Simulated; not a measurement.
# Cr2Mn2F10, r2SCAN: a self-consistent calculation at fixed positions

Program: an electronic-structure code (development build), plane waves with its own PAW datasets. The cell is strained, with displaced atoms. It was generated, and needn't be a real material.

## Input

Lengths are in Å, energies in eV and positions fractional. Keys for the starting density, mixing and convergence are left out.

```yaml
crystal:
  lattice:
    - [4.424403, 3.115116, -0.046484]
    - [4.451907, -3.153834, 0.031243]
    - [3.191696, 0.068466, -6.773895]
  atoms:
    - { symbol: Cr, position: [0.002621, 0.993667, 0.998754] }
    - { symbol: Cr, position: [0.004615, 0.998718, 0.507993] }
    - { symbol: Mn, position: [0.496974, 0.503738, 0.757457] }
    - { symbol: Mn, position: [0.489306, 0.49008, 0.25304] }
    - { symbol: F, position: [0.915723, 0.070492, 0.745139] }
    - { symbol: F, position: [0.095109, 0.904581, 0.243922] }
    - { symbol: F, position: [0.710641, 0.320824, 0.038631] }
    - { symbol: F, position: [0.696606, 0.282072, 0.460347] }
    - { symbol: F, position: [0.279826, 0.682243, 0.971576] }
    - { symbol: F, position: [0.328378, 0.705645, 0.524908] }
    - { symbol: F, position: [0.25223, 0.203906, 0.876568] }
    - { symbol: F, position: [0.811405, 0.73507, 0.615441] }
    - { symbol: F, position: [0.719191, 0.802714, 0.120031] }
    - { symbol: F, position: [0.213444, 0.278979, 0.364401] }
kpoints:
  mp_grid: { grid: [4, 4, 3], shift: [0.5, 0.0, 0.0] }
magnetization:
  spin_polarized: false
scf:
  occupations: { method: fermi_dirac }
  lower_state_search: "off"
hamiltonian:
  pseudopotentials: { kind: paw }
  xc: r2scan
basis:
  ecutwfc: 500
```

## Result

- Free energy: -22669.1704 eV per cell, -1619.2265 eV per atom (its zero depends on the PAW datasets)
- Energy extrapolated to zero smearing: -22668.7672 eV per cell
- Valence electrons: 128
- k-points at the start of the run: 24
- Spin: not polarised

Electrons near each atom are the smooth valence density's integral over a sphere (radii in Å: Cr 1.40, Mn 1.40, F 0.96). The spheres may overlap, only waves up to 11 Å⁻¹ are summed, and the values aren't ionic charges.

| Atom | Electrons |
|---|---|
| Cr 1 | 14.19 |
| Cr 2 | 14.26 |
| Mn 3 | 14.02 |
| Mn 4 | 14.24 |
| F 5 | 6.79 |
| F 6 | 6.75 |
| F 7 | 6.75 |
| F 8 | 6.74 |
| F 9 | 6.77 |
| F 10 | 6.73 |
| F 11 | 6.73 |
| F 12 | 6.73 |
| F 13 | 6.71 |
| F 14 | 6.73 |

Long-wave Fourier components of the smooth valence density, as its integral over the cell times exp(-iG·r), in electrons:

| h k l | d, Å | Re | Im |
|---|---|---|---|
| 0 0 1 | 6.767 | 0.66 | -0.86 |
| 0 1 0 | 4.984 | 2.68 | 0.90 |
| 1 0 0 | 4.895 | 3.34 | -2.06 |
| 1 0 1 | 4.630 | -3.87 | 1.48 |
| 0 1 1 | 4.588 | 1.21 | 1.79 |
| 1 1 1 | 4.366 | 1.38 | -0.06 |
| 1 1 0 | 4.011 | 56.8 | 2.46 |
| 0 1 -1 | 3.611 | 1.58 | -1.40 |
| 1 0 -1 | 3.525 | 0.45 | -2.93 |
| 1 1 2 | 3.401 | 9.19 | -1.77 |
| 0 0 2 | 3.383 | 7.72 | 0.12 |
| 1 0 2 | 3.240 | 46.8 | -0.48 |
| 0 1 2 | 3.188 | 45.9 | -1.00 |
| 1 -1 0 | 3.134 | 47.7 | 0.49 |

This state isn't known to be the ground state.
